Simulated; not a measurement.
# Ge2Gd2Au2, a composed functional: a self-consistent calculation at fixed positions

Program: an electronic-structure code (development build), plane waves with its own PAW datasets. The cell is a known structure type with other elements put in, then strained and with its atoms displaced. It was generated, and needn't be a real material.

## Input

Lengths are in Å, energies in eV and positions fractional. Keys for the starting density, mixing and convergence are left out.

```yaml
crystal:
  lattice:
    - [4.435502, -0.003648, 0.016637]
    - [-2.22091, 3.862914, 0.002424]
    - [0.029278, 0.021828, 7.925088]
  atoms:
    - { symbol: Ge, position: [0.333314, 0.653413, 0.781468], spin: 0.0 }
    - { symbol: Ge, position: [0.656457, 0.328934, 0.274244], spin: 0.0 }
    - { symbol: Gd, position: [0.996601, 0.007466, 0.988163], spin: 7.0 }
    - { symbol: Gd, position: [0.998464, 0.001614, 0.507105], spin: 7.0 }
    - { symbol: Au, position: [0.341837, 0.655202, 0.230155], spin: 0.0 }
    - { symbol: Au, position: [0.689424, 0.341921, 0.744269], spin: 0.0 }
kpoints:
  mp_grid: { grid: [3, 3, 1], shift: [0, 0, 0] }
magnetization:
  spin_polarized: true
scf:
  occupations: { method: fermi_dirac }
hamiltonian:
  pseudopotentials: { kind: paw }
  xc: { exchange: pbe, correlation: pbe, exx: { coeff: 0.239 } }
basis:
  ecutwfc: 420
```

## Result

The hybrid ran on the mesh above. Its free energy and density were then corrected to a 5×5×3 mesh, by adding the change that a PBE run showed between the two meshes.

- Free energy: -53561.9536 eV per cell, -8926.9923 eV per atom (its zero depends on the PAW datasets)
- Valence electrons: 102
- k-points at the start of the run: 5
- Spin: collinear
- Total spin moment of the cell: about 14.4 μB

Electrons near each atom are the smooth valence density's integral over a sphere (radii in Å: Ge 1.40, Gd 1.40, Au 1.40). The spheres may overlap, only waves up to 11 Å⁻¹ are summed, and the values aren't ionic charges. The spin moments are the program's own, from other spheres that don't overlap.

| Atom | Electrons | Spin moment, μB |
|---|---|---|
| Ge 1 | 13.12 | -0.05 |
| Ge 2 | 13.04 | -0.05 |
| Gd 3 | 15.58 | 7.11 |
| Gd 4 | 15.54 | 7.14 |
| Au 5 | 17.98 | 0.01 |
| Au 6 | 18.04 | 0.01 |

Long-wave Fourier components of the smooth valence density, as its integral over the cell times exp(-iG·r), in electrons:

| h k l | d, Å | Re | Im |
|---|---|---|---|
| 0 0 1 | 7.925 | 2.13 | 1.94 |
| 0 0 2 | 3.962 | -23.8 | 3.84 |
| 0 1 0 | 3.861 | -2.29 | -1.49 |
| 1 -1 0 | 3.849 | 1.39 | 2.80 |
| 1 0 0 | 3.843 | 0.29 | 1.28 |
| 0 1 1 | 3.479 | 3.22 | 5.07 |
| 1 0 1 | 3.471 | -6.52 | -0.60 |
| 1 -1 1 | 3.467 | 3.74 | 5.11 |
| 0 1 -1 | 3.463 | -5.39 | 3.86 |
| 1 -1 -1 | 3.457 | -4.75 | 6.41 |
| 1 0 -1 | 3.446 | 4.74 | -9.02 |
| 0 1 2 | 2.773 | 41.0 | -0.32 |
| 1 0 2 | 2.772 | 37.1 | -1.91 |
| 1 -1 2 | 2.766 | 37.9 | -0.73 |

This state isn't known to be the ground state.
